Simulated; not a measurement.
# Na3O3Cd3, a composed functional: a self-consistent calculation at fixed positions

Program: an electronic-structure code (development build), plane waves with its own PAW datasets. The cell is a known structure type with other elements put in, at an estimated volume. It was generated, and needn't be a real material.

## Input

Lengths are in Å, energies in eV and positions fractional. Keys for the starting density, mixing and convergence are left out.

```yaml
crystal:
  lattice:
    - [3.518609, 6.094406, 0.0]
    - [-3.518609, 6.094406, 0.0]
    - [0.0, 0.0, 3.636299]
  atoms:
    - { symbol: Na, position: [0.59347, 0.40653, 0.0] }
    - { symbol: Na, position: [0.40653, 0.0, 0.0] }
    - { symbol: Na, position: [0.0, 0.59347, 0.0] }
    - { symbol: O, position: [0.0, 0.0, 0.0] }
    - { symbol: O, position: [0.6667, 0.6666, 0.5] }
    - { symbol: O, position: [0.3333, 0.3334, 0.5] }
    - { symbol: Cd, position: [0.25365, 0.74635, 0.5] }
    - { symbol: Cd, position: [0.74635, 0.0, 0.5] }
    - { symbol: Cd, position: [0.0, 0.25365, 0.5] }
kpoints:
  mp_grid: { grid: [3, 3, 5], shift: [0.0, 0.0, 0.5] }
magnetization:
  spin_polarized: false
scf:
  occupations: { method: gaussian, width: 0.2784 }
  lower_state_search: "off"
hamiltonian:
  pseudopotentials: { kind: paw }
  xc: { exchange: r2scan, correlation: pbe }
basis:
  ecutwfc: 500
```

## Result

- Free energy: -30972.2538 eV per cell, -3441.3615 eV per atom (its zero depends on the PAW datasets)
- Energy extrapolated to zero smearing: -30972.2132 eV per cell
- Valence electrons: 105
- k-points at the start of the run: 12
- Spin: not polarised

Electrons near each atom are the smooth valence density's integral over a sphere (radii in Å: Na 1.40, O 0.95, Cd 1.40). The spheres may overlap, only waves up to 11 Å⁻¹ are summed, and the values aren't ionic charges.

| Atom | Electrons |
|---|---|
| Na 1 | 8.27 |
| Na 2 | 8.27 |
| Na 3 | 8.27 |
| O 4 | 5.51 |
| O 5 | 5.44 |
| O 6 | 5.44 |
| Cd 7 | 18.59 |
| Cd 8 | 18.59 |
| Cd 9 | 18.59 |

Long-wave Fourier components of the smooth valence density, as its integral over the cell times exp(-iG·r), in electrons:

| h k l | d, Å | Re | Im |
|---|---|---|---|
| 0 1 0 | 6.094 | 11.5 | 0.00 |
| 1 0 0 | 6.094 | 11.5 | 0.00 |
| 1 1 0 | 6.094 | 11.5 | 0.00 |
| 0 0 1 | 3.636 | -28.8 | 0.00 |
| 1 -1 0 | 3.519 | -9.42 | 15.9 |
| 1 2 0 | 3.519 | -9.42 | 15.9 |
| 2 1 0 | 3.519 | -9.42 | -15.9 |
| 0 1 1 | 3.123 | -8.40 | 0.00 |
| 0 1 -1 | 3.123 | -8.40 | 0.00 |
| 1 0 1 | 3.123 | -8.41 | 0.00 |
| 1 0 -1 | 3.123 | -8.41 | 0.00 |
| 1 1 1 | 3.123 | -8.41 | 0.00 |
| 1 1 -1 | 3.123 | -8.41 | 0.00 |
| 0 2 0 | 3.047 | -1.73 | 0.00 |

This state isn't known to be the ground state.
